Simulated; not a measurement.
# B4Ir4La2, r2SCAN: a self-consistent calculation at fixed positions

Program: an electronic-structure code (development build), plane waves with its own PAW datasets. The cell is a known structure type with other elements put in, then strained and with its atoms displaced. It was generated, and needn't be a real material.

## Input

Lengths are in Å, energies in eV and positions fractional. Keys for the starting density, mixing and convergence are left out.

```yaml
crystal:
  lattice:
    - [-0.019664, 4.650869, 2.97418]
    - [0.041834, -4.565528, 2.838411]
    - [5.202688, -0.078382, -2.885814]
  atoms:
    - { symbol: B, position: [0.686828, 0.812782, 0.28165] }
    - { symbol: B, position: [0.065912, 0.438092, 0.236394] }
    - { symbol: B, position: [0.325743, 0.2339, 0.783869] }
    - { symbol: B, position: [0.964041, 0.571602, 0.769601] }
    - { symbol: Ir, position: [0.778038, 0.498577, 0.007734] }
    - { symbol: Ir, position: [0.989576, 0.742345, 0.489941] }
    - { symbol: Ir, position: [0.228221, 0.475367, 0.016488] }
    - { symbol: Ir, position: [0.993019, 0.211474, 0.544779] }
    - { symbol: La, position: [0.336222, 0.071067, 0.25636] }
    - { symbol: La, position: [0.665864, 0.8648, 0.767807] }
kpoints:
  mp_grid: { grid: [4, 4, 4], shift: [0.5, 0.0, 0.5] }
magnetization:
  spin_polarized: false
scf:
  occupations: { method: fermi_dirac }
  lower_state_search: "off"
hamiltonian:
  pseudopotentials: { kind: paw }
  xc: r2scan
basis:
  ecutwfc: 500
```

## Result

- Free energy: -60953.3579 eV per cell, -6095.3358 eV per atom (its zero depends on the PAW datasets)
- Energy extrapolated to zero smearing: -60953.3039 eV per cell
- Valence electrons: 102
- k-points at the start of the run: 32
- Spin: not polarised

Electrons near each atom are the smooth valence density's integral over a sphere (radii in Å: B 1.15, Ir 1.40, La 1.40). The spheres may overlap, only waves up to 11 Å⁻¹ are summed, and the values aren't ionic charges.

| Atom | Electrons |
|---|---|
| B 1 | 3.43 |
| B 2 | 3.75 |
| B 3 | 3.54 |
| B 4 | 3.45 |
| Ir 5 | 16.87 |
| Ir 6 | 16.71 |
| Ir 7 | 17.12 |
| Ir 8 | 16.93 |
| La 9 | 8.40 |
| La 10 | 8.42 |

Long-wave Fourier components of the smooth valence density, as its integral over the cell times exp(-iG·r), in electrons:

| h k l | d, Å | Re | Im |
|---|---|---|---|
| 0 0 1 | 5.213 | 1.50 | 0.84 |
| 1 -1 0 | 4.606 | 2.33 | 0.19 |
| 1 0 -1 | 4.496 | -11.7 | -4.01 |
| 1 0 0 | 4.494 | 26.0 | 1.13 |
| 0 1 0 | 4.422 | -16.1 | 0.33 |
| 0 1 -1 | 4.375 | -27.3 | -3.82 |
| 1 -1 -1 | 3.476 | 4.16 | -1.81 |
| 1 -1 1 | 3.429 | -12.5 | 3.83 |
| 1 1 -1 | 2.905 | -6.69 | -1.50 |
| 1 0 -2 | 2.851 | 24.3 | 6.53 |
| 1 0 1 | 2.850 | -21.0 | 0.76 |
| 0 1 1 | 2.844 | -20.6 | -1.37 |
| 0 1 -2 | 2.807 | -13.6 | -3.46 |
| 2 -1 -1 | 2.663 | 12.0 | -0.27 |

This state isn't known to be the ground state.
